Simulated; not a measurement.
# Cl8Se8, PBE: a self-consistent calculation at fixed positions

Program: an electronic-structure code (development build), plane waves with its own PAW datasets. The cell is a slab in vacuum. It was generated, and needn't be a real material.

## Input

Lengths are in Å, energies in eV and positions fractional. Keys for the starting density, mixing and convergence are left out.

```yaml
crystal:
  lattice:
    - [4.663449, 0.0, 0.0]
    - [-1.064365, 7.122128, 0.0]
    - [0.0, 0.0, 29.66087006]
  atoms:
    - { symbol: Cl, position: [0.820632, 0.729209, 0.61399571] }
    - { symbol: Cl, position: [0.643879, 0.356852, 0.37890667] }
    - { symbol: Cl, position: [0.1205, 0.372562, 0.4801796] }
    - { symbol: Cl, position: [0.295783, 0.725886, 0.71207409] }
    - { symbol: Se, position: [0.037347, 0.473554, 0.61251533] }
    - { symbol: Se, position: [0.421898, 0.60244, 0.37830387] }
    - { symbol: Se, position: [0.916902, 0.621597, 0.4795804] }
    - { symbol: Se, position: [0.525985, 0.487547, 0.71342715] }
    - { symbol: Se, position: [0.775912, 0.254501, 0.57003821] }
    - { symbol: Se, position: [0.709583, 0.815482, 0.33205172] }
    - { symbol: Se, position: [0.171056, 0.842707, 0.52014913] }
    - { symbol: Se, position: [0.313469, 0.199577, 0.28657285] }
    - { symbol: Cl, position: [0.4373, 0.111164, 0.61368568] }
    - { symbol: Cl, position: [0.006533, 0.955619, 0.38425273] }
    - { symbol: Cl, position: [0.48392, 0.984199, 0.47630673] }
    - { symbol: Cl, position: [0.935309, 0.129614, 0.70756678] }
kpoints:
  mp_grid: { grid: [4, 3, 1], shift: [0.5, 0.0, 0.0] }
magnetization:
  spin_polarized: false
scf:
  occupations: { method: fermi_dirac, width: 0.0247 }
  lower_state_search: "off"
hamiltonian:
  pseudopotentials: { kind: paw }
  xc: pbe
efield:
  axis: 3
  dipole_correction: true
basis:
  ecutwfc: 420
```

## Result

- Free energy: -52385.7865 eV per cell, -3274.1117 eV per atom (its zero depends on the PAW datasets)
- Energy extrapolated to zero smearing: -52385.7432 eV per cell
- Valence electrons: 184
- k-points at the start of the run: 6
- Spin: not polarised

Electrons near each atom are the smooth valence density's integral over a sphere (radii in Å: Cl 1.28, Se 1.40). The spheres may overlap, only waves up to 11 Å⁻¹ are summed, and the values aren't ionic charges.

| Atom | Electrons |
|---|---|
| Cl 1 | 6.17 |
| Cl 2 | 6.17 |
| Cl 3 | 6.24 |
| Cl 4 | 6.12 |
| Se 5 | 15.01 |
| Se 6 | 14.96 |
| Se 7 | 15.17 |
| Se 8 | 14.67 |
| Se 9 | 15.07 |
| Se 10 | 14.90 |
| Se 11 | 15.20 |
| Se 12 | 14.48 |
| Cl 13 | 6.19 |
| Cl 14 | 6.16 |
| Cl 15 | 6.28 |
| Cl 16 | 5.99 |

Long-wave Fourier components of the smooth valence density, as the integral over the cell of the density times exp(-iG·r), in electrons:

| h k l | d, Å | Re | Im |
|---|---|---|---|
| 0 0 1 | 29.661 | -123 | 3.51 |
| 0 0 2 | 14.830 | 11.4 | -1.24 |
| 0 0 3 | 9.887 | 32.8 | 2.64 |
| 0 0 4 | 7.415 | -1.72 | -15.2 |
| 0 1 0 | 7.122 | -22.0 | 9.02 |
| 0 1 1 | 6.925 | 21.6 | -31.0 |
| 0 1 -1 | 6.925 | 7.13 | 6.13 |
| 0 1 2 | 6.420 | -20.6 | 22.8 |
| 0 1 -2 | 6.420 | 21.1 | 5.27 |
| 0 0 5 | 5.932 | -23.7 | 24.4 |
| 0 1 3 | 5.779 | 17.6 | 9.76 |
| 0 1 -3 | 5.779 | -35.8 | -20.7 |
| 0 1 4 | 5.137 | -0.11 | -20.6 |
| 0 1 -4 | 5.137 | 22.1 | 19.3 |

This state isn't known to be the ground state.
